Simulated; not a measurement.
# K2MnSSeO6, r2SCAN +U: a self-consistent calculation at fixed positions

Program: an electronic-structure code (development build), plane waves with its own PAW datasets. The cell is a crystal's, with a point defect. It was generated, and needn't be a real material.

## Input

Lengths are in Å, energies in eV and positions fractional. Keys for the starting density, mixing and convergence are left out.

```yaml
crystal:
  lattice:
    - [2.835656, 4.871958, -0.026947]
    - [-2.679157, 4.781603, -0.001679]
    - [-0.080168, -3.236168, 6.110575]
  atoms:
    - { symbol: K, position: [0.186919, 0.17026, 0.565988] }
    - { symbol: K, position: [0.810131, 0.779487, 0.420488] }
    - { symbol: Mn, position: [0.000279, 0.993117, 0.012049], spin: 4.5 }
    - { symbol: S, position: [0.615278, 0.648088, 0.882198] }
    - { symbol: Se, position: [0.368974, 0.374433, 0.114726] }
    - { symbol: O, position: [0.74672, 0.272942, 0.761436] }
    - { symbol: O, position: [0.741147, 0.763363, 0.784029] }
    - { symbol: O, position: [0.256649, 0.77841, 0.772406] }
    - { symbol: O, position: [0.249685, 0.713817, 0.227763] }
    - { symbol: O, position: [0.735046, 0.215358, 0.228256] }
    - { symbol: O, position: [0.251377, 0.250427, 0.234544] }
kpoints:
  mp_grid: { grid: [4, 4, 3], shift: [0.5, 0.5, 0.0] }
magnetization:
  spin_polarized: true
scf:
  occupations: { method: fermi_dirac }
  lower_state_search: "off"
hamiltonian:
  pseudopotentials: { kind: paw }
  xc: r2scan
  hubbard:
    projectors: all-electron-ortho-atomic
    sites:
      - { species: Mn, l: d, u_eff: 6.87 }
      - { species: O, l: p, u_eff: 4.03 }
basis:
  ecutwfc: 500
```

## Result

- Free energy: -16775.9611 eV per cell, -1525.0874 eV per atom (its zero depends on the PAW datasets)
- Energy extrapolated to zero smearing: -16775.9611 eV per cell
- Valence electrons: 91
- k-points at the start of the run: 24
- Spin: collinear
- Total spin moment of the cell: about 5.0 μB

Electrons near each atom are the smooth valence density's integral over a sphere (radii in Å: K 1.40, Mn 1.40, S 1.32, Se 1.40, O 0.95). The spheres may overlap, only waves up to 11 Å⁻¹ are summed, and the values aren't ionic charges. The spin moments are the program's own, from other spheres that don't overlap.

| Atom | Electrons | Spin moment, μB |
|---|---|---|
| K 1 | 7.86 | 0.00 |
| K 2 | 7.85 | 0.00 |
| Mn 3 | 14.06 | 4.29 |
| S 4 | 6.53 | 0.01 |
| Se 5 | 17.09 | 0.00 |
| O 6 | 5.69 | 0.01 |
| O 7 | 5.85 | 0.01 |
| O 8 | 5.75 | 0.01 |
| O 9 | 5.99 | 0.01 |
| O 10 | 5.82 | 0.01 |
| O 11 | 5.82 | 0.01 |

Long-wave Fourier components of the smooth valence density, as its integral over the cell times exp(-iG·r), in electrons:

| h k l | d, Å | Re | Im |
|---|---|---|---|
| 0 0 1 | 6.101 | 18.3 | -7.85 |
| 1 0 0 | 4.680 | 4.59 | -7.00 |
| 1 1 -1 | 4.672 | 1.77 | 8.65 |
| 0 1 0 | 4.577 | 6.01 | -5.09 |
| 1 0 -1 | 4.308 | 11.9 | -7.48 |
| 1 1 0 | 4.258 | 11.7 | 9.13 |
| 0 1 -1 | 4.187 | 12.8 | -8.25 |
| 1 1 -2 | 3.330 | -12.3 | 3.68 |
| 1 0 1 | 3.312 | -11.7 | -1.87 |
| 0 1 1 | 3.294 | -10.7 | 1.09 |
| 0 0 2 | 3.050 | -8.03 | -8.88 |
| 1 0 -2 | 2.938 | 30.3 | -5.20 |
| 1 1 1 | 2.908 | 31.4 | 8.44 |
| 0 1 -2 | 2.886 | 29.5 | -3.87 |

This state isn't known to be the ground state.
